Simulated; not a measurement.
# Se2K3NaO8, a composed functional: a self-consistent calculation at fixed positions

Program: an electronic-structure code (development build), plane waves with its own PAW datasets. The cell is a known structure type with other elements put in, at an estimated volume, with no exact symmetry. It was generated, and needn't be a real material.

## Input

Lengths are in Å, energies in eV and positions fractional. Keys for the starting density, mixing and convergence are left out.

```yaml
crystal:
  lattice:
    - [5.85298435, 0.01172433, 0.01767417]
    - [-2.91633895, 5.09105304, 0.01410568]
    - [0.02260012, 0.033876, 7.44681704]
  atoms:
    - { symbol: Se, position: [0.32048, 0.672181, 0.270118] }
    - { symbol: Se, position: [0.665312, 0.325768, 0.753996] }
    - { symbol: K, position: [0.341995, 0.673974, 0.826349] }
    - { symbol: K, position: [0.701836, 0.350759, 0.176105] }
    - { symbol: K, position: [0.0093, 0.031456, 0.475954] }
    - { symbol: Na, position: [0.991146, 0.004151, 0.012797] }
    - { symbol: O, position: [0.31061, 0.658854, 0.488013] }
    - { symbol: O, position: [0.669732, 0.313637, 0.496532] }
    - { symbol: O, position: [0.171069, 0.355335, 0.223778] }
    - { symbol: O, position: [0.609874, 0.779008, 0.216425] }
    - { symbol: O, position: [0.152219, 0.794531, 0.209637] }
    - { symbol: O, position: [0.369226, 0.185887, 0.830326] }
    - { symbol: O, position: [0.801062, 0.624354, 0.819393] }
    - { symbol: O, position: [0.796349, 0.169972, 0.830062] }
kpoints:
  mp_grid: { grid: [4, 4, 3], shift: [0.5, 0.0, 0.0] }
magnetization:
  spin_polarized: false
scf:
  occupations: { method: cold, width: 0.0112 }
  lower_state_search: "off"
hamiltonian:
  pseudopotentials: { kind: paw }
  xc: { exchange: { pbe: 0.63, slater: 0.37 }, correlation: pbe }
basis:
  ecutwfc: 420
```

## Result

- Free energy: -21342.9258 eV per cell, -1524.4947 eV per atom (its zero depends on the PAW datasets)
- Energy extrapolated to zero smearing: -21342.9258 eV per cell
- Valence electrons: 116
- k-points at the start of the run: 24
- Spin: not polarised

Electrons near each atom are the smooth valence density's integral over a sphere (radii in Å: Se 1.40, K 1.40, Na 1.40, O 0.95). The spheres may overlap, only waves up to 11 Å⁻¹ are summed, and the values aren't ionic charges.

| Atom | Electrons |
|---|---|
| Se 1 | 19.39 |
| Se 2 | 18.37 |
| K 3 | 7.85 |
| K 4 | 7.90 |
| K 5 | 7.83 |
| Na 6 | 8.38 |
| O 7 | 5.81 |
| O 8 | 5.50 |
| O 9 | 5.80 |
| O 10 | 5.94 |
| O 11 | 5.93 |
| O 12 | 5.83 |
| O 13 | 5.82 |
| O 14 | 5.90 |

Long-wave Fourier components of the smooth valence density, as its integral over the cell times exp(-iG·r), in electrons:

| h k l | d, Å | Re | Im |
|---|---|---|---|
| 0 0 1 | 7.447 | 6.10 | -4.00 |
| 0 1 0 | 5.097 | -10.3 | -1.26 |
| 1 0 0 | 5.084 | -7.21 | 0.58 |
| 1 -1 0 | 5.067 | -12.3 | 1.20 |
| 0 1 1 | 4.224 | 27.3 | -0.10 |
| 1 0 1 | 4.218 | -19.3 | -1.02 |
| 1 -1 1 | 4.191 | 27.2 | -4.07 |
| 0 1 -1 | 4.188 | -18.6 | -2.40 |
| 1 -1 -1 | 4.188 | -16.4 | -2.89 |
| 1 0 -1 | 4.180 | 26.6 | 10.1 |
| 0 0 2 | 3.723 | -29.5 | 11.5 |
| 0 1 2 | 3.019 | 18.9 | -3.65 |
| 1 0 2 | 3.018 | 22.5 | -2.72 |
| 1 -1 2 | 3.001 | 15.0 | -0.70 |

This state isn't known to be the ground state.
